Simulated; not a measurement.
# Ba2YCu3O7, PBE: a self-consistent calculation at fixed positions

Program: an electronic-structure code (development build), plane waves with its own PAW datasets. The cell is a slab in vacuum. It was generated, and needn't be a real material.

## Input

Lengths are in Å, energies in eV and positions fractional. Keys for the starting density, mixing and convergence are left out.

```yaml
crystal:
  lattice:
    - [8.751176, 0.0, 0.0]
    - [0.015912, 11.883437, 0.0]
    - [0.0, 0.0, 13.813914]
  atoms:
    - { symbol: Ba, position: [0.407471, 0.182354, 0.032587] }
    - { symbol: Ba, position: [0.413449, 0.813349, 0.025898] }
    - { symbol: "Y", position: [0.394371, 0.508732, 0.029863] }
    - { symbol: Cu, position: [0.711264, 0.006934, 0.082157], spin: 1.0 }
    - { symbol: Cu, position: [0.703354, 0.357815, 0.096402], spin: 1.0 }
    - { symbol: Cu, position: [0.699971, 0.630941, 0.0908], spin: 1.0 }
    - { symbol: O, position: [0.696131, 0.146528, 0.091846] }
    - { symbol: O, position: [0.702729, 0.833937, 0.100875] }
    - { symbol: O, position: [0.907194, 0.390616, 0.036237] }
    - { symbol: O, position: [0.897792, 0.623798, 0.034269] }
    - { symbol: O, position: [0.200148, 0.386889, 0.099558] }
    - { symbol: O, position: [0.209089, 0.616388, 0.090051] }
    - { symbol: O, position: [0.182771, 0.013006, 0.097919] }
kpoints:
  mp_grid: { grid: [2, 2, 1], shift: [0.0, 0.0, 0.0] }
magnetization:
  spin_polarized: true
scf:
  occupations: { method: fermi_dirac, width: 0.0625 }
hamiltonian:
  pseudopotentials: { kind: paw }
  xc: pbe
basis:
  ecutwfc: 420
```

## Result

- Free energy: -39576.2034 eV per cell, -3044.3233 eV per atom (its zero depends on the PAW datasets)
- Energy extrapolated to zero smearing: -39576.1432 eV per cell
- Valence electrons: 130
- k-points at the start of the run: 4
- Spin: collinear
- Total spin moment of the cell: about 6.0 μB

Electrons near each atom are the smooth valence density's integral over a sphere (radii in Å: Ba 1.40, Y 1.40, Cu 1.40, O 0.95). The spheres may overlap, only waves up to 11 Å⁻¹ are summed, and the values aren't ionic charges. The spin moments are the program's own, from other spheres that don't overlap.

| Atom | Electrons | Spin moment, μB |
|---|---|---|
| Ba 1 | 7.30 | 0.00 |
| Ba 2 | 7.30 | -0.01 |
| Y 3 | 8.82 | -0.03 |
| Cu 4 | 18.98 | 0.28 |
| Cu 5 | 18.09 | 0.22 |
| Cu 6 | 18.26 | 0.28 |
| O 7 | 5.60 | 0.20 |
| O 8 | 5.39 | 0.36 |
| O 9 | 5.21 | 1.11 |
| O 10 | 5.25 | 1.04 |
| O 11 | 5.28 | 0.70 |
| O 12 | 5.36 | 0.35 |
| O 13 | 5.25 | 0.98 |

Long-wave Fourier components of the smooth valence density, as its integral over the cell times exp(-iG·r), in electrons:

| h k l | d, Å | Re | Im |
|---|---|---|---|
| 0 0 1 | 13.814 | 112 | -55.5 |
| 0 1 0 | 11.883 | -14.1 | -0.54 |
| 0 1 1 | 9.009 | -14.0 | 4.53 |
| 0 1 -1 | 9.009 | -11.3 | -4.60 |
| 1 0 0 | 8.751 | -24.6 | 39.2 |
| 1 0 1 | 7.393 | 1.48 | 40.8 |
| 1 0 -1 | 7.393 | -44.8 | 23.4 |
| 1 1 0 | 7.051 | -3.94 | 1.26 |
| 1 -1 0 | 7.042 | -5.17 | 2.37 |
| 0 0 2 | 6.907 | 66.6 | -89.8 |
| 1 1 1 | 6.280 | -3.14 | 1.41 |
| 1 1 -1 | 6.280 | -4.88 | 0.89 |
| 1 -1 1 | 6.274 | -4.29 | 2.89 |
| 1 -1 -1 | 6.274 | -6.01 | 1.48 |

This state isn't known to be the ground state.
